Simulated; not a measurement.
# CsTa3O10Ca2, r2SCAN: a self-consistent calculation at fixed positions

Program: an electronic-structure code (development build), plane waves with its own PAW datasets. The cell is a slab in vacuum. It was generated, and needn't be a real material.

## Input

Lengths are in Å, energies in eV and positions fractional. Keys for the starting density, mixing and convergence are left out.

```yaml
crystal:
  lattice:
    - [15.841278, 0.0, 0.0]
    - [0.104271, 3.732756, 0.0]
    - [0.0, 0.0, 19.15812648]
  atoms:
    - { symbol: Cs, position: [0.493823, 0.490433, 0.44749574] }
    - { symbol: Ta, position: [0.011479, 0.94522, 0.55397952] }
    - { symbol: Ta, position: [0.277855, 0.977714, 0.54674968] }
    - { symbol: Ta, position: [0.73296, 0.998482, 0.55632405] }
    - { symbol: O, position: [0.250815, 0.049338, 0.45092536] }
    - { symbol: O, position: [0.25718, 0.479246, 0.55143221] }
    - { symbol: O, position: [0.754901, 0.981705, 0.44804125] }
    - { symbol: O, position: [0.730807, 0.497756, 0.55016389] }
    - { symbol: O, position: [0.137929, 0.012979, 0.54923474] }
    - { symbol: O, position: [0.888985, 0.910409, 0.54676866] }
    - { symbol: O, position: [0.408573, 0.005265, 0.554949] }
    - { symbol: O, position: [0.619842, 0.008082, 0.55163203] }
    - { symbol: Ca, position: [0.140099, 0.518323, 0.44450312] }
    - { symbol: Ca, position: [0.858118, 0.552924, 0.44367595] }
    - { symbol: O, position: [0.007239, 0.007436, 0.44702078] }
    - { symbol: O, position: [0.006208, 0.464712, 0.54702362] }
kpoints:
  mp_grid: { grid: [2, 5, 1], shift: [0.5, 0.0, 0.0] }
magnetization:
  spin_polarized: false
scf:
  occupations: { method: fermi_dirac }
  lower_state_search: "off"
hamiltonian:
  pseudopotentials: { kind: paw }
  xc: r2scan
efield:
  axis: 3
  dipole_correction: true
basis:
  ecutwfc: 500
```

## Result

- Free energy: -44858.4281 eV per cell, -2803.6518 eV per atom (its zero depends on the PAW datasets)
- Energy extrapolated to zero smearing: -44858.4264 eV per cell
- Valence electrons: 128
- k-points at the start of the run: 5
- Spin: not polarised

Electrons near each atom are the smooth valence density's integral over a sphere (radii in Å: Cs 1.40, Ta 1.40, O 0.95, Ca 1.40). The spheres may overlap, only waves up to 11 Å⁻¹ are summed, and the values aren't ionic charges.

| Atom | Electrons |
|---|---|
| Cs 1 | 6.66 |
| Ta 2 | 11.96 |
| Ta 3 | 11.74 |
| Ta 4 | 12.07 |
| O 5 | 5.70 |
| O 6 | 5.89 |
| O 7 | 5.61 |
| O 8 | 5.91 |
| O 9 | 5.71 |
| O 10 | 5.71 |
| O 11 | 5.52 |
| O 12 | 5.69 |
| Ca 13 | 8.28 |
| Ca 14 | 8.36 |
| O 15 | 5.59 |
| O 16 | 5.94 |

Long-wave Fourier components of the smooth valence density, as its integral over the cell times exp(-iG·r), in electrons:

| h k l | d, Å | Re | Im |
|---|---|---|---|
| 0 0 1 | 19.158 | -120 | 10.2 |
| 1 0 0 | 15.835 | 22.6 | -1.46 |
| 1 0 1 | 12.206 | -21.4 | 1.81 |
| 1 0 -1 | 12.206 | -21.0 | 1.32 |
| 0 0 2 | 9.579 | 96.6 | -18.9 |
| 1 0 2 | 8.196 | 17.8 | -2.16 |
| 1 0 -2 | 8.196 | 17.2 | -1.48 |
| 2 0 0 | 7.918 | -15.3 | -1.52 |
| 2 0 1 | 7.317 | 15.4 | -1.79 |
| 2 0 -1 | 7.317 | 13.5 | 4.60 |
| 0 0 3 | 6.386 | -63.7 | 24.9 |
| 2 0 2 | 6.103 | -13.8 | 4.56 |
| 2 0 -2 | 6.103 | -10.5 | -6.73 |
| 1 0 3 | 5.923 | -12.2 | 2.34 |

This state isn't known to be the ground state.
